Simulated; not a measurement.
# Al2O2S4Nd2, r2SCAN: a self-consistent calculation at fixed positions

Program: an electronic-structure code (development build), plane waves with its own PAW datasets. The cell is disordered. It was generated, and needn't be a real material.

## Input

Lengths are in Å, energies in eV and positions fractional. Keys for the starting density, mixing and convergence are left out.

```yaml
crystal:
  lattice:
    - [4.925486, 1.379682, 0.722824]
    - [0.619768, 5.640708, 0.23531]
    - [0.077699, 0.577953, 6.595419]
  atoms:
    - { symbol: Al, position: [0.560817, 0.6169, 0.491612] }
    - { symbol: Al, position: [0.526423, 0.707085, 0.859853] }
    - { symbol: O, position: [0.822212, 0.833573, 0.966775] }
    - { symbol: O, position: [0.580185, 0.471846, 0.198118] }
    - { symbol: S, position: [0.864183, 0.790188, 0.260885] }
    - { symbol: S, position: [0.149435, 0.994088, 0.078874] }
    - { symbol: Nd, position: [0.851212, 0.055317, 0.597755] }
    - { symbol: Nd, position: [0.159354, 0.418657, 0.784414] }
    - { symbol: S, position: [0.39217, 0.067159, 0.386976] }
    - { symbol: S, position: [0.007262, 0.362174, 0.24602] }
kpoints:
  mp_grid: { grid: [4, 4, 3], shift: [0.0, 0.5, 0.5] }
magnetization:
  spin_polarized: false
scf:
  occupations: { method: fermi_dirac }
  lower_state_search: standard
hamiltonian:
  pseudopotentials: { kind: paw }
  xc: r2scan
basis:
  ecutwfc: 500
```

## Result

- Free energy: -20523.7004 eV per cell, -2052.3700 eV per atom (its zero depends on the PAW datasets)
- Energy extrapolated to zero smearing: -20523.3408 eV per cell
- Valence electrons: 70
- k-points at the start of the run: 24
- Spin: not polarised

Electrons near each atom are the smooth valence density's integral over a sphere (radii in Å: Al 1.40, O 0.95, S 1.32, Nd 1.40). The spheres may overlap, only waves up to 11 Å⁻¹ are summed, and the values aren't ionic charges.

| Atom | Electrons |
|---|---|
| Al 1 | 2.30 |
| Al 2 | 2.09 |
| O 3 | 5.60 |
| O 4 | 5.49 |
| S 5 | 5.57 |
| S 6 | 5.45 |
| Nd 7 | 11.59 |
| Nd 8 | 11.57 |
| S 9 | 5.44 |
| S 10 | 5.47 |

Long-wave Fourier components of the smooth valence density, as its integral over the cell times exp(-iG·r), in electrons:

| h k l | d, Å | Re | Im |
|---|---|---|---|
| 0 0 1 | 6.504 | -0.01 | -0.45 |
| 0 1 0 | 5.252 | 3.22 | -2.82 |
| 1 0 0 | 4.744 | 12.0 | 4.72 |
| 1 1 0 | 4.398 | -3.95 | 5.90 |
| 0 1 1 | 4.234 | -3.28 | 6.20 |
| 1 0 1 | 4.109 | 6.14 | 2.73 |
| 1 1 1 | 4.003 | -14.4 | -3.93 |
| 0 1 -1 | 3.953 | -9.11 | 6.50 |
| 1 0 -1 | 3.606 | -2.00 | -9.07 |
| 1 1 -1 | 3.365 | 4.94 | 1.88 |
| 0 0 2 | 3.252 | -6.58 | -3.44 |
| 1 -1 0 | 3.020 | 11.1 | 7.31 |
| 1 1 2 | 2.882 | 3.35 | -13.1 |
| 1 0 2 | 2.871 | 5.52 | 3.67 |

This state isn't known to be the ground state.
